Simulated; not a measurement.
# S4SnCdCu2, PBE: a self-consistent calculation at fixed positions

Program: an electronic-structure code (development build), plane waves with its own PAW datasets. The cell is a known structure type with other elements put in, then strained and with its atoms displaced. It was generated, and needn't be a real material.

## Input

Lengths are in Å, energies in eV and positions fractional. Keys for the starting density, mixing and convergence are left out.

```yaml
crystal:
  lattice:
    - [-0.195047, 5.922346, 0.101035]
    - [5.514031, -0.195047, 0.172454]
    - [2.490933, 2.764896, -5.373561]
  atoms:
    - { symbol: S, position: [0.396409, 0.395672, 0.727263] }
    - { symbol: S, position: [0.600522, 0.119823, 0.27512] }
    - { symbol: S, position: [0.881004, 0.883443, 0.722278] }
    - { symbol: S, position: [0.125567, 0.604935, 0.267232] }
    - { symbol: Sn, position: [0.497132, 0.505331, 0.001565] }
    - { symbol: Cd, position: [0.001132, 0.008989, 0.997733] }
    - { symbol: Cu, position: [0.744895, 0.253425, 0.500368] }
    - { symbol: Cu, position: [0.250824, 0.745616, 0.50648] }
kpoints:
  mp_grid: { grid: [4, 4, 4], shift: [0.0, 0.0, 0.5] }
magnetization:
  spin_polarized: false
scf:
  occupations: { method: fermi_dirac }
  lower_state_search: "off"
hamiltonian:
  pseudopotentials: { kind: paw }
  xc: pbe
basis:
  ecutwfc: 420
```

## Result

- Free energy: -31140.2241 eV per cell, -3892.5280 eV per atom (its zero depends on the PAW datasets)
- Energy extrapolated to zero smearing: -31140.2179 eV per cell
- Valence electrons: 96
- k-points at the start of the run: 32
- Spin: not polarised

Electrons near each atom are the smooth valence density's integral over a sphere (radii in Å: S 1.32, Sn 1.40, Cd 1.40, Cu 1.40). The spheres may overlap, only waves up to 11 Å⁻¹ are summed, and the values aren't ionic charges.

| Atom | Electrons |
|---|---|
| S 1 | 5.43 |
| S 2 | 5.36 |
| S 3 | 5.36 |
| S 4 | 5.38 |
| Sn 5 | 12.30 |
| Cd 6 | 18.70 |
| Cu 7 | 18.56 |
| Cu 8 | 18.54 |

Long-wave Fourier components of the smooth valence density, as its integral over the cell times exp(-iG·r), in electrons:

| h k l | d, Å | Re | Im |
|---|---|---|---|
| 0 0 1 | 5.499 | -8.60 | 0.83 |
| 1 0 0 | 5.290 | 4.57 | -0.54 |
| 1 0 1 | 5.124 | 6.54 | -0.04 |
| 0 1 0 | 5.047 | 4.61 | -0.64 |
| 0 1 1 | 4.796 | 5.37 | -0.13 |
| 1 -1 0 | 4.172 | -6.71 | 1.04 |
| 1 1 1 | 3.891 | -6.94 | -0.54 |
| 1 -1 1 | 3.359 | 53.5 | 13.3 |
| 1 -1 -1 | 3.290 | 53.0 | -10.0 |
| 1 1 0 | 3.287 | 53.3 | 11.4 |
| 1 0 -1 | 3.170 | 6.18 | -0.76 |
| 0 1 -1 | 3.144 | 6.99 | -0.76 |
| 1 1 2 | 3.076 | 51.4 | -12.3 |
| 1 0 2 | 3.063 | 4.29 | 0.23 |

This state isn't known to be the ground state.
